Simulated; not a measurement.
# Gd4Sb4As4, PBE: a self-consistent calculation at fixed positions

Program: an electronic-structure code (development build), plane waves with its own PAW datasets. The cell is a known structure type with other elements put in, at an estimated volume. It was generated, and needn't be a real material.

## Input

Lengths are in Å, energies in eV and positions fractional. Keys for the starting density, mixing and convergence are left out.

```yaml
crystal:
  lattice:
    - [4.23098175, 4.23098175, 0.0]
    - [4.23098175, -4.23098175, 0.0]
    - [0.0, 0.0, 8.62398808]
  atoms:
    - { symbol: Gd, position: [0.25, 0.75, 0.295], spin: 7.0 }
    - { symbol: Gd, position: [0.75, 0.25, 0.295], spin: -7.0 }
    - { symbol: Gd, position: [0.25, 0.25, 0.705], spin: 7.0 }
    - { symbol: Gd, position: [0.75, 0.75, 0.705], spin: -7.0 }
    - { symbol: Sb, position: [0.0, 0.0, 0.0] }
    - { symbol: Sb, position: [0.5, 0.5, 0.0] }
    - { symbol: Sb, position: [0.0, 0.5, 0.0] }
    - { symbol: Sb, position: [0.5, 0.0, 0.0] }
    - { symbol: As, position: [0.25, 0.75, 0.641] }
    - { symbol: As, position: [0.75, 0.25, 0.641] }
    - { symbol: As, position: [0.25, 0.25, 0.359] }
    - { symbol: As, position: [0.75, 0.75, 0.359] }
kpoints:
  mp_grid: { grid: [3, 3, 2], shift: [0.5, 0.5, 0.5] }
magnetization:
  spin_polarized: true
scf:
  occupations: { method: fermi_dirac }
hamiltonian:
  pseudopotentials: { kind: paw }
  xc: pbe
basis:
  ecutwfc: 420
```

## Result

- Free energy: -82700.7781 eV per cell, -6891.7315 eV per atom (its zero depends on the PAW datasets)
- Energy extrapolated to zero smearing: -82700.6276 eV per cell
- Valence electrons: 192
- k-points at the start of the run: 4
- Spin: collinear
- Total spin moment of the cell: about 0.0 μB

Electrons near each atom are the smooth valence density's integral over a sphere (radii in Å: Gd 1.40, Sb 1.40, As 1.40). The spheres may overlap, only waves up to 11 Å⁻¹ are summed, and the values aren't ionic charges. The spin moments are the program's own, from other spheres that don't overlap.

| Atom | Electrons | Spin moment, μB |
|---|---|---|
| Gd 1 | 15.69 | 6.92 |
| Gd 2 | 15.69 | -6.92 |
| Gd 3 | 15.69 | 6.92 |
| Gd 4 | 15.69 | -6.92 |
| Sb 5 | 13.14 | 0.00 |
| Sb 6 | 13.14 | 0.00 |
| Sb 7 | 13.14 | 0.00 |
| Sb 8 | 13.14 | 0.00 |
| As 9 | 13.99 | 0.01 |
| As 10 | 13.99 | -0.01 |
| As 11 | 13.99 | 0.01 |
| As 12 | 13.99 | -0.01 |

Long-wave Fourier components of the smooth valence density, as its integral over the cell times exp(-iG·r), in electrons:

| h k l | d, Å | Re | Im |
|---|---|---|---|
| 0 0 1 | 8.624 | 1.01 | 0.00 |
| 0 0 2 | 4.312 | -9.70 | 0.00 |
| 1 1 1 | 3.799 | 0.00 | -11.7 |
| 1 1 -1 | 3.799 | 0.00 | 11.7 |
| 1 -1 1 | 3.799 | 0.00 | 11.7 |
| 1 -1 -1 | 3.799 | 0.00 | -11.7 |
| 1 1 2 | 3.020 | 0.00 | -17.4 |
| 1 1 -2 | 3.020 | 0.00 | 17.4 |
| 1 -1 2 | 3.020 | 0.00 | 17.4 |
| 1 -1 -2 | 3.020 | 0.00 | -17.4 |
| 0 2 0 | 2.992 | -46.0 | 0.00 |
| 2 0 0 | 2.992 | -46.0 | 0.00 |
| 0 0 3 | 2.875 | 98.6 | 0.00 |
| 0 2 1 | 2.826 | 68.9 | 0.00 |

A later search on this cell and these settings reached a state 1.4 meV per atom lower, so the state above isn't the ground state.
